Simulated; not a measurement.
# W4Te8, BLYP: a self-consistent calculation at fixed positions

Program: an electronic-structure code (development build), plane waves with its own PAW datasets. The cell matches entry 2310355 of the Crystallography Open Database, at 0.986 times its volume per atom.

## Input

Lengths are in Å, energies in eV and positions fractional. Keys for the starting density, mixing and convergence are left out.

```yaml
crystal:
  lattice:
    - [6.252802, 0.0, 0.0]
    - [0.0, 3.479751, 0.0]
    - [0.0, 0.0, 14.004604]
  atoms:
    - { symbol: W, position: [0.5414, 0.0, 0.9851] }
    - { symbol: W, position: [0.4586, 0.5, 0.4851] }
    - { symbol: W, position: [0.9005, 0.5, 0.0] }
    - { symbol: W, position: [0.0995, 0.0, 0.5] }
    - { symbol: Te, position: [0.2941, 0.5, 0.0965] }
    - { symbol: Te, position: [0.7059, 0.0, 0.5965] }
    - { symbol: Te, position: [0.3559, 0.0, 0.3449] }
    - { symbol: Te, position: [0.6441, 0.5, 0.8449] }
    - { symbol: Te, position: [0.8517, 0.5, 0.3893] }
    - { symbol: Te, position: [0.1483, 0.0, 0.8893] }
    - { symbol: Te, position: [0.8002, 0.0, 0.14] }
    - { symbol: Te, position: [0.1998, 0.5, 0.64] }
kpoints:
  mp_grid: { grid: [3, 5, 2], shift: [0.0, 0.0, 0.0] }
magnetization:
  spin_polarized: false
scf:
  occupations: { method: fermi_dirac }
  lower_state_search: "off"
hamiltonian:
  pseudopotentials: { kind: paw }
  xc: blyp
basis:
  ecutwfc: 420
```

## Result

- Free energy: -97612.8433 eV per cell, -8134.4036 eV per atom (its zero depends on the PAW datasets)
- Energy extrapolated to zero smearing: -97612.7928 eV per cell
- Valence electrons: 184
- k-points at the start of the run: 12
- Spin: not polarised

Electrons near each atom are the smooth valence density's integral over a sphere (radii in Å: W 1.40, Te 1.40). The spheres may overlap, only waves up to 11 Å⁻¹ are summed, and the values aren't ionic charges.

| Atom | Electrons |
|---|---|
| W 1 | 12.54 |
| W 2 | 12.54 |
| W 3 | 12.54 |
| W 4 | 12.54 |
| Te 5 | 14.24 |
| Te 6 | 14.24 |
| Te 7 | 14.29 |
| Te 8 | 14.29 |
| Te 9 | 14.24 |
| Te 10 | 14.24 |
| Te 11 | 14.29 |
| Te 12 | 14.29 |

Long-wave Fourier components of the smooth valence density, as its integral over the cell times exp(-iG·r), in electrons:

| h k l | d, Å | Re | Im |
|---|---|---|---|
| 0 0 2 | 7.002 | 47.8 | 4.41 |
| 1 0 0 | 6.253 | -3.25 | 0.00 |
| 1 0 1 | 5.710 | 0.72 | 9.68 |
| 1 0 -1 | 5.710 | -0.72 | 9.68 |
| 1 0 2 | 4.664 | 1.57 | -4.61 |
| 1 0 -2 | 4.664 | 1.57 | 4.61 |
| 1 0 3 | 3.741 | -0.10 | -6.24 |
| 1 0 -3 | 3.741 | 0.10 | -6.24 |
| 0 0 4 | 3.501 | -37.9 | -6.95 |
| 0 1 1 | 3.377 | 0.37 | -6.37 |
| 0 1 -1 | 3.377 | 0.37 | 6.37 |
| 2 0 0 | 3.126 | -24.4 | 0.00 |
| 1 0 4 | 3.055 | -4.94 | 12.3 |
| 1 0 -4 | 3.055 | -4.94 | -12.3 |

This state isn't known to be the ground state.
